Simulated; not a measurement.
# CdGeNa2S4, r2SCAN: a self-consistent calculation at fixed positions

Program: an electronic-structure code (development build), plane waves with its own PAW datasets. The cell is a known structure type with other elements put in, then strained and with its atoms displaced. It was generated, and needn't be a real material.

## Input

Lengths are in Å, energies in eV and positions fractional. Keys for the starting density, mixing and convergence are left out.

```yaml
crystal:
  lattice:
    - [4.455319, 4.534354, 0.000539]
    - [4.704574, -4.779931, -0.197876]
    - [4.68636, -0.221453, -4.580392]
  atoms:
    - { symbol: Cd, position: [0.009352, 0.019961, 0.484131] }
    - { symbol: Ge, position: [0.227369, 0.716733, 0.994198] }
    - { symbol: Na, position: [0.796531, 0.181906, 0.999565] }
    - { symbol: Na, position: [0.562348, 0.462281, 0.462585] }
    - { symbol: S, position: [0.625119, 0.836331, 0.973604] }
    - { symbol: S, position: [0.127993, 0.404059, 0.049538] }
    - { symbol: S, position: [0.329019, 0.119852, 0.541406] }
    - { symbol: S, position: [0.88435, 0.686534, 0.41985] }
kpoints:
  mp_grid: { grid: [4, 4, 4], shift: [0.0, 0.5, 0.5] }
magnetization:
  spin_polarized: false
scf:
  occupations: { method: gaussian, width: 0.0347 }
  lower_state_search: "off"
hamiltonian:
  pseudopotentials: { kind: paw }
  xc: r2scan
basis:
  ecutwfc: 500
```

## Result

- Free energy: -19176.5299 eV per cell, -2397.0662 eV per atom (its zero depends on the PAW datasets)
- Energy extrapolated to zero smearing: -19176.5299 eV per cell
- Valence electrons: 76
- k-points at the start of the run: 32
- Spin: not polarised

Electrons near each atom are the smooth valence density's integral over a sphere (radii in Å: Cd 1.40, Ge 1.40, Na 1.40, S 1.32). The spheres may overlap, only waves up to 11 Å⁻¹ are summed, and the values aren't ionic charges.

| Atom | Electrons |
|---|---|
| Cd 1 | 18.97 |
| Ge 2 | 13.17 |
| Na 3 | 8.21 |
| Na 4 | 8.60 |
| S 5 | 5.32 |
| S 6 | 5.74 |
| S 7 | 5.37 |
| S 8 | 5.30 |

Long-wave Fourier components of the smooth valence density, as its integral over the cell times exp(-iG·r), in electrons:

| h k l | d, Å | Re | Im |
|---|---|---|---|
| 0 1 1 | 5.528 | -11.5 | 12.8 |
| 0 1 0 | 5.210 | 10.3 | 3.10 |
| 1 0 1 | 5.187 | -5.15 | -8.55 |
| 1 0 0 | 5.178 | 14.9 | -3.25 |
| 1 -1 0 | 4.649 | 8.32 | 2.52 |
| 1 1 1 | 4.572 | -4.99 | 7.06 |
| 0 0 1 | 4.476 | -4.38 | -4.53 |
| 0 2 1 | 3.348 | -31.4 | -0.87 |
| 1 -1 -1 | 3.293 | -35.0 | 22.6 |
| 1 1 2 | 3.270 | 26.4 | 6.99 |
| 2 0 1 | 3.178 | -33.3 | -6.72 |
| 1 -1 1 | 3.159 | -36.4 | 15.7 |
| 1 1 0 | 3.131 | 25.2 | 0.89 |
| 1 -2 -1 | 2.877 | -11.3 | -3.68 |

This state isn't known to be the ground state.
